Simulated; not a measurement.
# Au4Sr2Si4, a composed functional: a self-consistent calculation at fixed positions

Program: an electronic-structure code (development build), plane waves with its own PAW datasets. The cell is strained, with displaced atoms. It was generated, and needn't be a real material.

## Input

Lengths are in Å, energies in eV and positions fractional. Keys for the starting density, mixing and convergence are left out.

```yaml
crystal:
  lattice:
    - [-2.259561, 2.261898, 5.240151]
    - [4.50754, 0.000952, -0.005402]
    - [2.261466, 6.765952, -5.230822]
  atoms:
    - { symbol: Au, position: [0.10603, 0.222201, 0.615007] }
    - { symbol: Au, position: [0.616416, 0.214486, 0.114923] }
    - { symbol: Au, position: [0.400319, 0.80123, 0.88466] }
    - { symbol: Au, position: [0.869381, 0.753693, 0.355247] }
    - { symbol: Sr, position: [0.01114, 0.022513, 0.972281] }
    - { symbol: Sr, position: [0.504932, 0.942991, 0.520833] }
    - { symbol: Si, position: [0.04179, 0.41424, 0.317919] }
    - { symbol: Si, position: [0.534154, 0.310863, 0.820049] }
    - { symbol: Si, position: [0.445651, 0.592363, 0.161282] }
    - { symbol: Si, position: [0.974072, 0.649782, 0.686858] }
kpoints:
  mp_grid: { grid: [3, 4, 2], shift: [0.0, 0.5, 0.5] }
magnetization:
  spin_polarized: false
scf:
  occupations: { method: fermi_dirac }
  lower_state_search: "off"
hamiltonian:
  pseudopotentials: { kind: paw }
  xc: { exchange: pbe, correlation: vwn5 }
basis:
  ecutwfc: 420
```

## Result

- Free energy: -62750.0545 eV per cell, -6275.0054 eV per atom (its zero depends on the PAW datasets)
- Energy extrapolated to zero smearing: -62749.9721 eV per cell
- Valence electrons: 112
- k-points at the start of the run: 12
- Spin: not polarised

Electrons near each atom are the smooth valence density's integral over a sphere (radii in Å: Au 1.40, Sr 1.40, Si 1.40). The spheres may overlap, only waves up to 11 Å⁻¹ are summed, and the values aren't ionic charges.

| Atom | Electrons |
|---|---|
| Au 1 | 18.09 |
| Au 2 | 18.08 |
| Au 3 | 18.30 |
| Au 4 | 18.04 |
| Sr 5 | 8.06 |
| Sr 6 | 8.03 |
| Si 7 | 3.48 |
| Si 8 | 3.83 |
| Si 9 | 3.51 |
| Si 10 | 3.39 |

Long-wave Fourier components of the smooth valence density, as its integral over the cell times exp(-iG·r), in electrons:

| h k l | d, Å | Re | Im |
|---|---|---|---|
| 0 0 1 | 8.284 | 2.85 | 0.66 |
| 1 0 0 | 5.528 | -1.26 | 2.29 |
| 1 0 -1 | 5.235 | -51.7 | 1.24 |
| 1 0 1 | 4.148 | 1.86 | -0.35 |
| 1 -1 -1 | 4.144 | 0.42 | -1.78 |
| 0 0 2 | 4.142 | 8.67 | -0.01 |
| 0 1 0 | 4.137 | 17.3 | 0.96 |
| 1 -1 0 | 3.962 | -2.19 | 2.13 |
| 0 1 1 | 3.960 | 6.40 | 3.35 |
| 1 0 -2 | 3.796 | -3.11 | -4.68 |
| 1 -1 -2 | 3.494 | -5.93 | 4.29 |
| 0 1 -1 | 3.487 | 1.38 | -6.33 |
| 0 1 2 | 3.190 | -32.1 | -3.42 |
| 1 -1 1 | 3.189 | -35.1 | -3.70 |

This state isn't known to be the ground state.
